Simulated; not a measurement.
# Rh4Ni2S8, r2SCAN: a self-consistent calculation at fixed positions

Program: an electronic-structure code (development build), plane waves with its own PAW datasets. The cell is a known structure type with other elements put in, then strained and with its atoms displaced. It was generated, and needn't be a real material.

## Input

Lengths are in Å, energies in eV and positions fractional. Keys for the starting density, mixing and convergence are left out.

```yaml
crystal:
  lattice:
    - [-0.009761, 4.625995, 4.746874]
    - [4.776547, -0.051669, 4.788782]
    - [4.826922, 4.718278, -0.102044]
  atoms:
    - { symbol: Rh, position: [0.619229, 0.630363, 0.625289] }
    - { symbol: Rh, position: [0.118459, 0.625061, 0.621349] }
    - { symbol: Rh, position: [0.630891, 0.623807, 0.128047] }
    - { symbol: Rh, position: [0.603497, 0.125141, 0.621646] }
    - { symbol: Ni, position: [0.010307, 0.993088, 3.4e-05] }
    - { symbol: Ni, position: [0.246388, 0.230835, 0.258981] }
    - { symbol: S, position: [0.40282, 0.386304, 0.375001] }
    - { symbol: S, position: [0.40968, 0.859341, 0.868486] }
    - { symbol: S, position: [0.381197, 0.383886, 0.842074] }
    - { symbol: S, position: [0.856209, 0.400604, 0.876461] }
    - { symbol: S, position: [0.841085, 0.384892, 0.375773] }
    - { symbol: S, position: [0.87357, 0.861567, 0.867666] }
    - { symbol: S, position: [0.368842, 0.869261, 0.373543] }
    - { symbol: S, position: [0.857668, 0.87378, 0.405078] }
kpoints:
  mp_grid: { grid: [4, 3, 3], shift: [0.0, 0.0, 0.0] }
magnetization:
  spin_polarized: false
scf:
  occupations: { method: fermi_dirac }
  lower_state_search: "off"
hamiltonian:
  pseudopotentials: { kind: paw }
  xc: r2scan
basis:
  ecutwfc: 500
```

## Result

- Free energy: -44604.8801 eV per cell, -3186.0629 eV per atom (its zero depends on the PAW datasets)
- Energy extrapolated to zero smearing: -44604.7548 eV per cell
- Valence electrons: 152
- k-points at the start of the run: 19
- Spin: not polarised

Electrons near each atom are the smooth valence density's integral over a sphere (radii in Å: Rh 1.40, Ni 1.38, S 1.32). The spheres may overlap, only waves up to 11 Å⁻¹ are summed, and the values aren't ionic charges.

| Atom | Electrons |
|---|---|
| Rh 1 | 16.77 |
| Rh 2 | 16.80 |
| Rh 3 | 17.02 |
| Rh 4 | 16.97 |
| Ni 5 | 17.93 |
| Ni 6 | 18.03 |
| S 7 | 5.80 |
| S 8 | 5.79 |
| S 9 | 5.62 |
| S 10 | 5.63 |
| S 11 | 5.70 |
| S 12 | 5.61 |
| S 13 | 5.75 |
| S 14 | 5.71 |

Long-wave Fourier components of the smooth valence density, as its integral over the cell times exp(-iG·r), in electrons:

| h k l | d, Å | Re | Im |
|---|---|---|---|
| 0 0 1 | 5.606 | -7.45 | 5.24 |
| 0 1 0 | 5.529 | -3.89 | 7.30 |
| 1 0 0 | 5.462 | -7.46 | 4.87 |
| 1 1 1 | 5.449 | -6.80 | -9.18 |
| 1 1 0 | 4.817 | -1.85 | -2.85 |
| 0 1 1 | 4.806 | -1.50 | -0.26 |
| 1 0 1 | 4.696 | 2.84 | -0.23 |
| 1 0 -1 | 3.423 | 28.9 | 1.80 |
| 0 1 -1 | 3.414 | 28.7 | 2.98 |
| 1 2 1 | 3.381 | 28.7 | 3.00 |
| 1 1 2 | 3.373 | 28.7 | 4.45 |
| 1 -1 0 | 3.345 | 28.8 | -5.66 |
| 2 1 1 | 3.313 | 28.3 | 2.52 |
| 1 1 -1 | 2.934 | 31.7 | -27.2 |

This state isn't known to be the ground state.
